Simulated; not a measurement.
# CRh2B2Ce, r2SCAN +U: a self-consistent calculation at fixed positions

Program: an electronic-structure code (development build), plane waves with its own PAW datasets. The cell is strained, with displaced atoms. It was generated, and needn't be a real material.

## Input

Lengths are in Å, energies in eV and positions fractional. Keys for the starting density, mixing and convergence are left out.

```yaml
crystal:
  lattice:
    - [0.009935, 3.775465, 0.004856]
    - [3.767893, 0.009935, 0.008911]
    - [1.877117, 1.88627, -4.988037]
  atoms:
    - { symbol: C, position: [0.98526, 0.993408, 0.008712] }
    - { symbol: Rh, position: [0.755401, 0.25659, 0.495005], spin: 1.0 }
    - { symbol: Rh, position: [0.243514, 0.747366, 0.503409], spin: 1.0 }
    - { symbol: B, position: [0.153133, 0.142082, 0.705005] }
    - { symbol: B, position: [0.854757, 0.859038, 0.291844] }
    - { symbol: Ce, position: [0.497105, 0.509415, 0.003687], spin: 1.0 }
kpoints:
  mp_grid: { grid: [5, 5, 4], shift: [0.0, 0.0, 0.0] }
magnetization:
  spin_polarized: true
scf:
  occupations: { method: fermi_dirac, width: 0.0873 }
hamiltonian:
  pseudopotentials: { kind: paw }
  xc: r2scan
  hubbard:
    projectors: all-electron-ortho-atomic
    sites:
      - { species: Ce, l: f, u_eff: 4.08 }
      - { species: Rh, l: d, u_eff: 1.79 }
basis:
  ecutwfc: 500
```

## Result

- Free energy: -19985.5779 eV per cell, -3330.9297 eV per atom (its zero depends on the PAW datasets)
- Energy extrapolated to zero smearing: -19985.5581 eV per cell
- Valence electrons: 56
- k-points at the start of the run: 51
- Spin: collinear
- Total spin moment of the cell: about 0.8 μB

Electrons near each atom are the smooth valence density's integral over a sphere (radii in Å: C 1.06, Rh 1.40, B 1.15, Ce 1.40). The spheres may overlap, only waves up to 11 Å⁻¹ are summed, and the values aren't ionic charges. The spin moments are the program's own, from other spheres that don't overlap.

| Atom | Electrons | Spin moment, μB |
|---|---|---|
| C 1 | 4.32 | -0.03 |
| Rh 2 | 16.91 | -0.04 |
| Rh 3 | 16.91 | -0.04 |
| B 4 | 3.50 | 0.00 |
| B 5 | 3.73 | 0.00 |
| Ce 6 | 9.39 | 0.91 |

Long-wave Fourier components of the smooth valence density, as its integral over the cell times exp(-iG·r), in electrons:

| h k l | d, Å | Re | Im |
|---|---|---|---|
| 0 0 1 | 4.995 | -18.3 | -0.53 |
| 1 0 0 | 3.535 | -0.09 | 0.12 |
| 0 1 0 | 3.531 | -1.54 | 0.48 |
| 1 0 1 | 3.529 | -1.16 | 0.09 |
| 0 1 1 | 3.520 | -0.94 | 0.44 |
| 1 1 1 | 2.674 | -11.2 | -0.03 |
| 1 -1 0 | 2.660 | -11.2 | 0.03 |
| 0 1 -1 | 2.501 | -2.00 | 0.34 |
| 1 0 -1 | 2.501 | -4.18 | 0.25 |
| 0 0 2 | 2.497 | 21.3 | -0.25 |
| 1 0 2 | 2.494 | -3.25 | 0.03 |
| 0 1 2 | 2.489 | -2.55 | 0.14 |
| 1 1 0 | 2.362 | 20.9 | 0.03 |
| 1 1 2 | 2.352 | 20.8 | -0.20 |

This state isn't known to be the ground state. An open f shell has many self-consistent states, and a run often ends in a higher one.
